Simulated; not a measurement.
# Mn3O8Ca2, r2SCAN: a self-consistent calculation at fixed positions

Program: an electronic-structure code (development build), plane waves with its own PAW datasets. The cell is strained, with displaced atoms. It was generated, and needn't be a real material.

## Input

Lengths are in Å, energies in eV and positions fractional. Keys for the starting density, mixing and convergence are left out.

```yaml
crystal:
  lattice:
    - [-0.043496, 6.1616, 0.199591]
    - [5.552042, -3.121738, -0.043492]
    - [1.627856, -0.171089, -4.630976]
  atoms:
    - { symbol: Mn, position: [0.272404, 0.01801, 0.015485] }
    - { symbol: Mn, position: [0.738728, 0.984995, 0.021823] }
    - { symbol: O, position: [0.586795, 0.196088, 0.046441] }
    - { symbol: O, position: [0.403953, 0.793611, 0.966688] }
    - { symbol: Ca, position: [0.724427, 0.45318, 0.310715] }
    - { symbol: Ca, position: [0.291609, 0.562531, 0.654179] }
    - { symbol: Mn, position: [0.001099, 0.009386, 0.505889] }
    - { symbol: O, position: [0.313908, 0.198061, 0.614257] }
    - { symbol: O, position: [0.107061, 0.797473, 0.408519] }
    - { symbol: O, position: [0.682214, 0.804698, 0.376332] }
    - { symbol: O, position: [0.865468, 0.206757, 0.599469] }
    - { symbol: O, position: [0.107914, 0.210645, 0.08793] }
    - { symbol: O, position: [0.902994, 0.816836, 0.915904] }
kpoints:
  mp_grid: { grid: [4, 4, 4], shift: [0.0, 0.0, 0.5] }
magnetization:
  spin_polarized: false
scf:
  occupations: { method: fermi_dirac }
  lower_state_search: "off"
hamiltonian:
  pseudopotentials: { kind: paw }
  xc: r2scan
basis:
  ecutwfc: 500
```

## Result

- Free energy: -19908.4236 eV per cell, -1531.4172 eV per atom (its zero depends on the PAW datasets)
- Energy extrapolated to zero smearing: -19908.1660 eV per cell
- Valence electrons: 113
- k-points at the start of the run: 32
- Spin: not polarised

Electrons near each atom are the smooth valence density's integral over a sphere (radii in Å: Mn 1.40, O 0.95, Ca 1.40). The spheres may overlap, only waves up to 11 Å⁻¹ are summed, and the values aren't ionic charges.

| Atom | Electrons |
|---|---|
| Mn 1 | 15.63 |
| Mn 2 | 15.81 |
| O 3 | 5.74 |
| O 4 | 5.65 |
| Ca 5 | 8.59 |
| Ca 6 | 8.52 |
| Mn 7 | 15.54 |
| O 8 | 5.71 |
| O 9 | 5.68 |
| O 10 | 5.80 |
| O 11 | 5.66 |
| O 12 | 5.66 |
| O 13 | 5.70 |

Long-wave Fourier components of the smooth valence density, as its integral over the cell times exp(-iG·r), in electrons:

| h k l | d, Å | Re | Im |
|---|---|---|---|
| 1 0 0 | 5.322 | 10.1 | 0.20 |
| 1 -1 0 | 5.285 | 14.4 | 0.88 |
| 0 1 0 | 5.236 | 37.4 | -0.57 |
| 0 0 1 | 4.640 | 8.07 | -3.74 |
| 0 1 1 | 4.210 | 19.7 | -1.48 |
| 1 -1 -1 | 3.942 | -2.39 | -1.18 |
| 1 0 1 | 3.697 | -4.49 | 1.19 |
| 1 0 -1 | 3.327 | -27.4 | -0.11 |
| 1 -1 1 | 3.159 | -20.6 | -0.63 |
| 2 -1 0 | 3.075 | 2.66 | -0.35 |
| 1 1 0 | 3.046 | 10.3 | -0.10 |
| 1 -2 0 | 3.025 | 17.6 | 0.14 |
| 0 1 -1 | 3.023 | 14.9 | 1.17 |
| 1 -2 -1 | 2.998 | -17.3 | -0.68 |

This state isn't known to be the ground state.
